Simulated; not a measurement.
# Ni16Si15Ga, r2SCAN: a self-consistent calculation at fixed positions

Program: an electronic-structure code (development build), plane waves with its own PAW datasets. The cell is a crystal's, with a point defect. It was generated, and needn't be a real material.

## Input

Lengths are in Å, energies in eV and positions fractional. Keys for the starting density, mixing and convergence are left out.

```yaml
crystal:
  lattice:
    - [3.749957, 6.17521, 0.072798]
    - [-3.474016, 6.015895, -0.037427]
    - [0.133202, 0.024678, 8.671651]
  atoms:
    - { symbol: Ni, position: [0.161622, 0.17073, 0.121643] }
    - { symbol: Ni, position: [0.162439, 0.186418, 0.631712] }
    - { symbol: Ni, position: [0.156567, 0.658203, 0.131208] }
    - { symbol: Ni, position: [0.151918, 0.681611, 0.626497] }
    - { symbol: Ni, position: [0.654192, 0.185625, 0.118361] }
    - { symbol: Ni, position: [0.670929, 0.157316, 0.620893] }
    - { symbol: Ni, position: [0.675111, 0.667924, 0.124625] }
    - { symbol: Ni, position: [0.659059, 0.675565, 0.621855] }
    - { symbol: Ni, position: [0.338191, 0.331242, 0.388728] }
    - { symbol: Ni, position: [0.342147, 0.336583, 0.875218] }
    - { symbol: Ni, position: [0.324227, 0.825098, 0.378162] }
    - { symbol: Ni, position: [0.336988, 0.833556, 0.887558] }
    - { symbol: Ni, position: [0.848994, 0.322108, 0.376266] }
    - { symbol: Ni, position: [0.834333, 0.34331, 0.873491] }
    - { symbol: Ni, position: [0.831309, 0.824988, 0.370141] }
    - { symbol: Ni, position: [0.827298, 0.834711, 0.874797] }
    - { symbol: Si, position: [0.002907, 0.996284, 0.996308] }
    - { symbol: Si, position: [0.00312, 0.012961, 0.505808] }
    - { symbol: Ga, position: [0.006463, 0.500566, 0.006584] }
    - { symbol: Si, position: [0.010389, 0.498913, 0.504315] }
    - { symbol: Si, position: [0.490888, 0.011553, 0.004084] }
    - { symbol: Si, position: [0.503904, 0.99911, 0.50027] }
    - { symbol: Si, position: [0.508446, 0.495266, 0.998268] }
    - { symbol: Si, position: [0.514408, 0.49662, 0.497227] }
    - { symbol: Si, position: [0.993394, 0.012161, 0.255514] }
    - { symbol: Si, position: [0.013572, 0.98538, 0.748014] }
    - { symbol: Si, position: [0.005288, 0.499993, 0.25541] }
    - { symbol: Si, position: [0.99839, 0.502942, 0.743727] }
    - { symbol: Si, position: [0.512681, 0.000882, 0.246958] }
    - { symbol: Si, position: [0.511328, 0.004641, 0.742785] }
    - { symbol: Si, position: [0.499816, 0.501124, 0.250629] }
    - { symbol: Si, position: [0.498274, 0.509115, 0.755752] }
kpoints:
  mp_grid: { grid: [3, 3, 2], shift: [0.5, 0.0, 0.0] }
magnetization:
  spin_polarized: false
scf:
  occupations: { method: fermi_dirac }
  lower_state_search: "off"
hamiltonian:
  pseudopotentials: { kind: paw }
  xc: r2scan
basis:
  ecutwfc: 500
```

## Result

- Free energy: -106897.7063 eV per cell, -3340.5533 eV per atom (its zero depends on the PAW datasets)
- Energy extrapolated to zero smearing: -106897.4232 eV per cell
- Valence electrons: 361
- k-points at the start of the run: 10
- Spin: not polarised

Electrons near each atom are the smooth valence density's integral over a sphere (radii in Å: Ni 1.38, Si 1.40, Ga 1.40). The spheres may overlap, only waves up to 11 Å⁻¹ are summed, and the values aren't ionic charges.

| Atom | Electrons |
|---|---|
| Ni 1 | 18.16 |
| Ni 2 | 18.26 |
| Ni 3 | 18.18 |
| Ni 4 | 18.27 |
| Ni 5 | 18.28 |
| Ni 6 | 18.20 |
| Ni 7 | 18.10 |
| Ni 8 | 18.22 |
| Ni 9 | 18.18 |
| Ni 10 | 18.16 |
| Ni 11 | 18.12 |
| Ni 12 | 18.18 |
| Ni 13 | 18.30 |
| Ni 14 | 18.09 |
| Ni 15 | 18.17 |
| Ni 16 | 18.12 |
| Si 17 | 4.17 |
| Si 18 | 4.40 |
| Ga 19 | 13.19 |
| Si 20 | 4.48 |
| Si 21 | 4.30 |
| Si 22 | 4.35 |
| Si 23 | 4.43 |
| Si 24 | 4.24 |
| Si 25 | 4.24 |
| Si 26 | 4.38 |
| Si 27 | 4.45 |
| Si 28 | 4.40 |
| Si 29 | 4.23 |
| Si 30 | 4.35 |
| Si 31 | 4.28 |
| Si 32 | 4.24 |

Long-wave Fourier components of the smooth valence density, as its integral over the cell times exp(-iG·r), in electrons:

| h k l | d, Å | Re | Im |
|---|---|---|---|
| 0 0 1 | 8.668 | 8.70 | 0.27 |
| 1 0 0 | 6.333 | 11.2 | 1.15 |
| 1 1 0 | 6.091 | -12.8 | 2.82 |
| 0 1 0 | 6.091 | -11.7 | -0.25 |
| 1 0 1 | 5.186 | 5.69 | -1.61 |
| 1 0 -1 | 5.044 | 6.73 | 2.62 |
| 0 1 -1 | 5.039 | -11.1 | -2.82 |
| 1 1 1 | 4.995 | -9.06 | -2.46 |
| 1 1 -1 | 4.973 | -8.91 | -0.49 |
| 0 1 1 | 4.930 | -9.43 | 1.65 |
| 0 0 2 | 4.334 | 13.9 | -1.38 |
| 1 0 2 | 3.627 | 3.37 | -4.91 |
| 2 1 0 | 3.608 | -8.68 | -6.05 |
| 1 -1 0 | 3.608 | -7.87 | 0.49 |

This state isn't known to be the ground state.
